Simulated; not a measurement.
# ZnBr, PBE: a self-consistent calculation at fixed positions

Program: an electronic-structure code (development build), plane waves with its own PAW datasets. The cell is a known structure type with other elements put in, then strained and with its atoms displaced. It was generated, and needn't be a real material.

## Input

Lengths are in Å, energies in eV and positions fractional. Keys for the starting density, mixing and convergence are left out.

```yaml
crystal:
  lattice:
    - [0.111684, 3.218303, 3.178772]
    - [3.067793, 0.109962, 3.180494]
    - [3.11225, 3.264482, 0.065504]
  atoms:
    - { symbol: Zn, position: [0.917409, 0.964137, 0.037415] }
    - { symbol: Br, position: [0.575866, 0.535714, 0.412091] }
kpoints:
  mp_grid: { grid: [5, 5, 5], shift: [0.5, 0.5, 0.5] }
magnetization:
  spin_polarized: false
scf:
  occupations: { method: fermi_dirac }
  lower_state_search: "off"
hamiltonian:
  pseudopotentials: { kind: paw }
  xc: pbe
basis:
  ecutwfc: 420
```

## Result

- Free energy: -6102.3049 eV per cell, -3051.1525 eV per atom (its zero depends on the PAW datasets)
- Energy extrapolated to zero smearing: -6102.2807 eV per cell
- Valence electrons: 19
- k-points at the start of the run: 63
- Spin: not polarised

Electrons near each atom are the smooth valence density's integral over a sphere (radii in Å: Zn 1.40, Br 1.40). The spheres may overlap, only waves up to 11 Å⁻¹ are summed, and the values aren't ionic charges.

| Atom | Electrons |
|---|---|
| Zn 1 | 10.88 |
| Br 2 | 6.02 |

Long-wave Fourier components of the smooth valence density, as its integral over the cell times exp(-iG·r), in electrons:

| h k l | d, Å | Re | Im |
|---|---|---|---|
| 1 1 1 | 3.714 | 4.23 | 5.09 |
| 0 0 1 | 3.612 | 5.70 | -4.10 |
| 0 1 0 | 3.544 | 5.27 | 2.85 |
| 1 0 0 | 3.538 | 4.64 | 6.18 |
| 1 0 1 | 3.183 | 11.4 | 2.66 |
| 1 1 0 | 3.146 | 8.68 | 3.75 |
| 0 1 1 | 3.031 | 11.2 | 0.85 |
| 2 1 1 | 2.259 | 4.69 | 5.27 |
| 1 1 2 | 2.252 | 7.98 | 2.42 |
| 0 1 -1 | 2.216 | 7.10 | 2.24 |
| 1 2 1 | 2.206 | 6.25 | 4.20 |
| 1 0 -1 | 2.160 | 5.51 | 3.75 |
| 1 -1 0 | 2.142 | 7.53 | 1.71 |
| 2 1 2 | 1.951 | 3.81 | 4.58 |

This state isn't known to be the ground state.
